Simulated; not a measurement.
# Sm2TbNIn, r2SCAN +U: a self-consistent calculation at fixed positions

Program: an electronic-structure code (development build), plane waves with its own PAW datasets. The cell is a crystal's, with a point defect. It was generated, and needn't be a real material.

## Input

Lengths are in Å, energies in eV and positions fractional. Keys for the starting density, mixing and convergence are left out.

```yaml
crystal:
  lattice:
    - [5.054209, -0.015355, -0.059575]
    - [-0.015355, 4.928243, -0.033806]
    - [-0.059575, -0.033806, 5.071795]
  atoms:
    - { symbol: Sm, position: [0.479636, 0.513967, 0.994359], spin: 5.0 }
    - { symbol: Tb, position: [0.002019, 0.508535, 0.496576], spin: 6.0 }
    - { symbol: Sm, position: [0.509559, 0.994346, 0.508852], spin: 5.0 }
    - { symbol: "N", position: [0.487003, 0.485934, 0.486884] }
    - { symbol: In, position: [0.973783, 0.001793, 0.007312] }
kpoints:
  mp_grid: { grid: [4, 4, 4], shift: [0.0, 0.0, 0.0] }
magnetization:
  spin_polarized: true
scf:
  occupations: { method: tetrahedron }
hamiltonian:
  pseudopotentials: { kind: paw }
  xc: r2scan
  hubbard:
    sites:
      - { species: Sm, l: f, u_eff: 6.05 }
      - { species: Tb, l: f, u_eff: 4.42 }
    projectors: atomic
basis:
  ecutwfc: 500
```

## Result

- Free energy: -32472.8458 eV per cell, -6494.5692 eV per atom (its zero depends on the PAW datasets)
- Valence electrons: 69
- k-points at the start of the run: 36
- Spin: collinear
- Total spin moment of the cell: about 19.0 μB

Electrons near each atom are the smooth valence density's integral over a sphere (radii in Å: Sm 1.40, Tb 1.40, N 1.02, In 1.40). The spheres may overlap, only waves up to 11 Å⁻¹ are summed, and the values aren't ionic charges. The spin moments are the program's own, from other spheres that don't overlap.

| Atom | Electrons | Spin moment, μB |
|---|---|---|
| Sm 1 | 13.90 | 5.77 |
| Tb 2 | 16.63 | 6.07 |
| Sm 3 | 13.93 | 5.71 |
| N 4 | 4.82 | -0.24 |
| In 5 | 11.50 | 0.16 |

Long-wave Fourier components of the smooth valence density, as its integral over the cell times exp(-iG·r), in electrons:

| h k l | d, Å | Re | Im |
|---|---|---|---|
| 0 0 1 | 5.070 | -9.32 | -0.06 |
| 1 0 0 | 5.053 | -3.65 | 0.32 |
| 0 1 0 | 4.928 | -9.18 | 1.82 |
| 1 0 -1 | 3.622 | -0.26 | 1.31 |
| 0 1 -1 | 3.558 | 5.19 | -0.32 |
| 1 -1 0 | 3.539 | -0.42 | 4.11 |
| 1 0 1 | 3.538 | -0.13 | -1.22 |
| 1 1 0 | 3.517 | -0.25 | 3.51 |
| 0 1 1 | 3.510 | 5.03 | 0.51 |
| 1 1 -1 | 2.926 | 32.2 | 0.48 |
| 1 -1 -1 | 2.911 | 31.9 | 3.33 |
| 1 -1 1 | 2.893 | 31.6 | 2.21 |
| 1 1 1 | 2.855 | 31.7 | -0.60 |
| 0 0 2 | 2.535 | 34.0 | 0.05 |

This state isn't known to be the ground state. An open f shell has many self-consistent states, and a run often ends in a higher one.
